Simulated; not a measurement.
# Nd2Be2As2O2, PBE: a self-consistent calculation at fixed positions

Program: an electronic-structure code (development build), plane waves with its own PAW datasets. The cell is a known structure type with other elements put in, then strained and with its atoms displaced. It was generated, and needn't be a real material.

## Input

Lengths are in Å, energies in eV and positions fractional. Keys for the starting density, mixing and convergence are left out.

```yaml
crystal:
  lattice:
    - [3.87972, -0.070601, 0.007231]
    - [-0.070601, 3.801725, 0.017119]
    - [0.016167, 0.038274, 8.385004]
  atoms:
    - { symbol: Nd, position: [0.261469, 0.25897, 0.109625] }
    - { symbol: Nd, position: [0.749921, 0.757682, 0.849482] }
    - { symbol: Be, position: [0.771027, 0.245776, 0.513963] }
    - { symbol: Be, position: [0.234867, 0.685695, 0.489059] }
    - { symbol: As, position: [0.21162, 0.246301, 0.665423] }
    - { symbol: As, position: [0.728973, 0.75011, 0.311582] }
    - { symbol: O, position: [0.74977, 0.230696, 0.018205] }
    - { symbol: O, position: [0.180521, 0.735217, 0.997804] }
kpoints:
  mp_grid: { grid: [5, 5, 2], shift: [0.5, 0.5, 0.0] }
magnetization:
  spin_polarized: false
scf:
  occupations: { method: fermi_dirac }
  lower_state_search: "off"
hamiltonian:
  pseudopotentials: { kind: paw }
  xc: pbe
basis:
  ecutwfc: 420
```

## Result

- Free energy: -25698.8879 eV per cell, -3212.3610 eV per atom (its zero depends on the PAW datasets)
- Energy extrapolated to zero smearing: -25698.3898 eV per cell
- Valence electrons: 74
- k-points at the start of the run: 26
- Spin: not polarised

Electrons near each atom are the smooth valence density's integral over a sphere (radii in Å: Nd 1.40, Be 1.31, As 1.40, O 0.95). The spheres may overlap, only waves up to 11 Å⁻¹ are summed, and the values aren't ionic charges.

| Atom | Electrons |
|---|---|
| Nd 1 | 12.09 |
| Nd 2 | 11.78 |
| Be 3 | 1.86 |
| Be 4 | 1.81 |
| As 5 | 14.36 |
| As 6 | 14.12 |
| O 7 | 5.82 |
| O 8 | 5.83 |

Long-wave Fourier components of the smooth valence density, as its integral over the cell times exp(-iG·r), in electrons:

| h k l | d, Å | Re | Im |
|---|---|---|---|
| 0 0 1 | 8.385 | 12.6 | 0.70 |
| 0 0 2 | 4.192 | -3.29 | -3.46 |
| 1 0 0 | 3.878 | 3.00 | 0.72 |
| 0 1 0 | 3.800 | 0.00 | -0.08 |
| 1 0 1 | 3.525 | 9.32 | 4.34 |
| 1 0 -1 | 3.514 | -8.05 | -3.80 |
| 0 1 1 | 3.473 | 8.20 | 0.83 |
| 0 1 -1 | 3.449 | -7.86 | -0.68 |
| 1 0 2 | 2.853 | -24.0 | -7.61 |
| 1 0 -2 | 2.841 | 27.2 | -2.65 |
| 0 1 2 | 2.828 | -28.6 | -4.94 |
| 0 1 -2 | 2.803 | 27.6 | -5.44 |
| 0 0 3 | 2.795 | 17.4 | -0.70 |
| 1 -1 0 | 2.765 | 21.5 | 2.85 |

This state isn't known to be the ground state.
